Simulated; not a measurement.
# PtO6Ba2Ru, a composed functional: a self-consistent calculation at fixed positions

Program: an electronic-structure code (development build), plane waves with its own PAW datasets. The cell is a known structure type with other elements put in, at an estimated volume. It was generated, and needn't be a real material.

## Input

Lengths are in Å, energies in eV and positions fractional. Keys for the starting density, mixing and convergence are left out.

```yaml
crystal:
  lattice:
    - [2.89051, 2.939824, 4.128125]
    - [2.893576, -2.919669, 4.128125]
    - [5.83164, 0.0, 0.0]
  atoms:
    - { symbol: Pt, position: [0.5, 0.5, 0.0] }
    - { symbol: O, position: [0.207, 0.749, 0.296] }
    - { symbol: O, position: [0.793, 0.251, 0.704] }
    - { symbol: O, position: [0.803, 0.247, 0.236] }
    - { symbol: O, position: [0.197, 0.753, 0.764] }
    - { symbol: Ba, position: [0.752, 0.74, 0.258] }
    - { symbol: Ba, position: [0.248, 0.26, 0.742] }
    - { symbol: Ru, position: [0.0, 0.0, 0.5] }
    - { symbol: O, position: [0.262, 0.188, 0.278] }
    - { symbol: O, position: [0.738, 0.812, 0.722] }
kpoints:
  mp_grid: { grid: [4, 4, 4], shift: [0.5, 0.0, 0.0] }
magnetization:
  spin_polarized: false
scf:
  occupations: { method: gaussian, width: 0.0219 }
  lower_state_search: "off"
hamiltonian:
  pseudopotentials: { kind: paw }
  xc: { exchange: r2scan, correlation: pbesol }
total_charge: -1
basis:
  ecutwfc: 500
```

## Result

- Free energy: -33806.3372 eV per cell, -3380.6337 eV per atom (its zero depends on the PAW datasets)
- Energy extrapolated to zero smearing: -33806.3351 eV per cell
- Valence electrons: 91
- k-points at the start of the run: 32
- Spin: not polarised

Electrons near each atom are the smooth valence density's integral over a sphere (radii in Å: Pt 1.40, O 0.95, Ba 1.40, Ru 1.40). The spheres may overlap, only waves up to 11 Å⁻¹ are summed, and the values aren't ionic charges.

| Atom | Electrons |
|---|---|
| Pt 1 | 16.78 |
| O 2 | 5.76 |
| O 3 | 5.76 |
| O 4 | 5.74 |
| O 5 | 5.74 |
| Ba 6 | 7.42 |
| Ba 7 | 7.42 |
| Ru 8 | 16.55 |
| O 9 | 5.76 |
| O 10 | 5.76 |

Long-wave Fourier components of the smooth valence density, as its integral over the cell times exp(-iG·r), in electrons:

| h k l | d, Å | Re | Im |
|---|---|---|---|
| 1 0 0 | 4.784 | 4.03 | 0.00 |
| 0 0 1 | 4.776 | -2.87 | 0.00 |
| 0 1 0 | 4.773 | 1.69 | 0.00 |
| 1 1 1 | 4.750 | -2.27 | 0.00 |
| 0 1 1 | 4.134 | -25.1 | 0.00 |
| 1 0 1 | 4.132 | -25.0 | 0.00 |
| 1 1 0 | 4.128 | 24.6 | 0.00 |
| 1 0 -1 | 2.930 | -18.0 | 0.00 |
| 1 -1 0 | 2.930 | 17.3 | 0.00 |
| 0 1 -1 | 2.924 | -18.3 | 0.00 |
| 2 1 1 | 2.917 | -18.4 | 0.00 |
| 1 1 2 | 2.916 | 17.7 | 0.00 |
| 1 2 1 | 2.913 | -18.2 | 0.00 |
| 1 -1 -1 | 2.499 | 4.30 | 0.00 |

This state isn't known to be the ground state.
